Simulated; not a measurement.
# Ag4Na2, a composed functional: a self-consistent calculation at fixed positions

Program: an electronic-structure code (development build), plane waves with its own PAW datasets. The cell is strained, with displaced atoms. It was generated, and needn't be a real material.

## Input

Lengths are in Å, energies in eV and positions fractional. Keys for the starting density, mixing and convergence are left out.

```yaml
crystal:
  lattice:
    - [-0.001876, 3.990938, 4.116393]
    - [3.91446, 0.022008, 4.092509]
    - [3.905203, 3.957797, 0.031265]
  atoms:
    - { symbol: Ag, position: [0.628053, 0.662764, 0.601325] }
    - { symbol: Ag, position: [0.125354, 0.614487, 0.662577] }
    - { symbol: Ag, position: [0.607475, 0.637062, 0.131704] }
    - { symbol: Ag, position: [0.628768, 0.121455, 0.643354] }
    - { symbol: Na, position: [0.018749, 0.003881, 0.99334] }
    - { symbol: Na, position: [0.217441, 0.260435, 0.264185] }
kpoints:
  mp_grid: { grid: [2, 2, 2], shift: [0, 0, 0] }
magnetization:
  spin_polarized: false
scf:
  occupations: { method: gaussian, width: 0.104 }
hamiltonian:
  pseudopotentials: { kind: paw }
  xc:
    exchange: pbe
    correlation: pbe
    exx: [{ coeff: 0.177, omega: 0.71 }, { coeff: 0.106 }]
basis:
  ecutwfc: 420
```

## Result

The hybrid ran on the mesh above. Its free energy and density were then corrected to a 4×4×4 mesh, by adding the change that a PBE run showed between the two meshes.

- Free energy: -33343.5355 eV per cell, -5557.2559 eV per atom (its zero depends on the PAW datasets)
- Valence electrons: 94
- k-points at the start of the run: 8
- Spin: not polarised

Electrons near each atom are the smooth valence density's integral over a sphere (radii in Å: Ag 1.40, Na 1.40). The spheres may overlap, only waves up to 11 Å⁻¹ are summed, and the values aren't ionic charges.

| Atom | Electrons |
|---|---|
| Ag 1 | 18.08 |
| Ag 2 | 18.08 |
| Ag 3 | 18.09 |
| Ag 4 | 18.10 |
| Na 5 | 8.28 |
| Na 6 | 8.30 |

Long-wave Fourier components of the smooth valence density, as its integral over the cell times exp(-iG·r), in electrons:

| h k l | d, Å | Re | Im |
|---|---|---|---|
| 1 0 0 | 4.624 | -14.0 | 13.1 |
| 1 1 1 | 4.621 | -17.1 | -13.2 |
| 0 1 0 | 4.589 | -11.8 | 17.1 |
| 0 0 1 | 4.574 | -13.1 | 16.2 |
| 1 1 0 | 4.088 | -4.28 | -1.59 |
| 1 0 1 | 3.963 | 2.40 | -1.58 |
| 0 1 1 | 3.911 | -0.65 | 1.36 |
| 2 1 1 | 2.865 | 12.8 | 3.43 |
| 1 2 1 | 2.829 | 13.5 | 2.01 |
| 0 1 -1 | 2.826 | 11.7 | -2.49 |
| 1 0 -1 | 2.823 | 12.8 | -4.68 |
| 1 -1 0 | 2.788 | 12.1 | 7.25 |
| 1 1 2 | 2.780 | 11.6 | -7.97 |
| 2 2 1 | 2.458 | 16.9 | -26.5 |

This state isn't known to be the ground state.
